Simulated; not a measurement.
# NaTl2Cl6, r2SCAN: a self-consistent calculation at fixed positions

Program: an electronic-structure code (development build), plane waves with its own PAW datasets. The cell is a known structure type with other elements put in, then strained and with its atoms displaced. It was generated, and needn't be a real material.

## Input

Lengths are in Å, energies in eV and positions fractional. Keys for the starting density, mixing and convergence are left out.

```yaml
crystal:
  lattice:
    - [0.016193, 5.012578, 4.857887]
    - [4.872083, 0.048614, 4.825465]
    - [5.034423, 5.142496, -0.113725]
  atoms:
    - { symbol: Na, position: [0.979882, 0.005469, 0.995861] }
    - { symbol: Tl, position: [0.268432, 0.232696, 0.22929] }
    - { symbol: Tl, position: [0.753892, 0.735706, 0.737095] }
    - { symbol: Cl, position: [0.772989, 0.268765, 0.234423] }
    - { symbol: Cl, position: [0.259372, 0.761946, 0.237874] }
    - { symbol: Cl, position: [0.257691, 0.770149, 0.732552] }
    - { symbol: Cl, position: [0.754144, 0.238814, 0.747604] }
    - { symbol: Cl, position: [0.234106, 0.248081, 0.743752] }
    - { symbol: Cl, position: [0.771146, 0.751843, 0.213748] }
kpoints:
  mp_grid: { grid: [3, 3, 3], shift: [0.0, 0.5, 0.0] }
magnetization:
  spin_polarized: false
scf:
  occupations: { method: fermi_dirac }
  lower_state_search: "off"
hamiltonian:
  pseudopotentials: { kind: paw }
  xc: r2scan
basis:
  ecutwfc: 500
```

## Result

- Free energy: -30912.2440 eV per cell, -3434.6938 eV per atom (its zero depends on the PAW datasets)
- Energy extrapolated to zero smearing: -30911.9452 eV per cell
- Valence electrons: 77
- k-points at the start of the run: 14
- Spin: not polarised

Electrons near each atom are the smooth valence density's integral over a sphere (radii in Å: Na 1.40, Tl 1.40, Cl 1.28). The spheres may overlap, only waves up to 11 Å⁻¹ are summed, and the values aren't ionic charges.

| Atom | Electrons |
|---|---|
| Na 1 | 8.84 |
| Tl 2 | 11.04 |
| Tl 3 | 11.05 |
| Cl 4 | 6.05 |
| Cl 5 | 6.04 |
| Cl 6 | 6.05 |
| Cl 7 | 6.07 |
| Cl 8 | 6.05 |
| Cl 9 | 6.09 |

Long-wave Fourier components of the smooth valence density, as its integral over the cell times exp(-iG·r), in electrons:

| h k l | d, Å | Re | Im |
|---|---|---|---|
| 0 0 1 | 5.888 | 9.95 | 0.42 |
| 1 1 1 | 5.709 | 7.33 | 1.11 |
| 1 0 0 | 5.690 | 8.70 | 1.03 |
| 0 1 0 | 5.637 | 9.20 | -0.26 |
| 1 0 1 | 5.050 | -1.21 | 1.82 |
| 0 1 1 | 4.941 | -0.68 | -1.95 |
| 1 1 0 | 4.896 | -1.19 | -2.51 |
| 1 1 2 | 3.596 | 14.0 | 6.73 |
| 0 1 -1 | 3.543 | 14.6 | -0.91 |
| 1 0 -1 | 3.530 | 14.8 | 0.11 |
| 2 1 1 | 3.489 | 14.2 | 0.49 |
| 1 -1 0 | 3.471 | 14.1 | -1.54 |
| 1 2 1 | 3.428 | 14.2 | 5.16 |
| 1 0 2 | 3.083 | 6.32 | 1.24 |

This state isn't known to be the ground state.
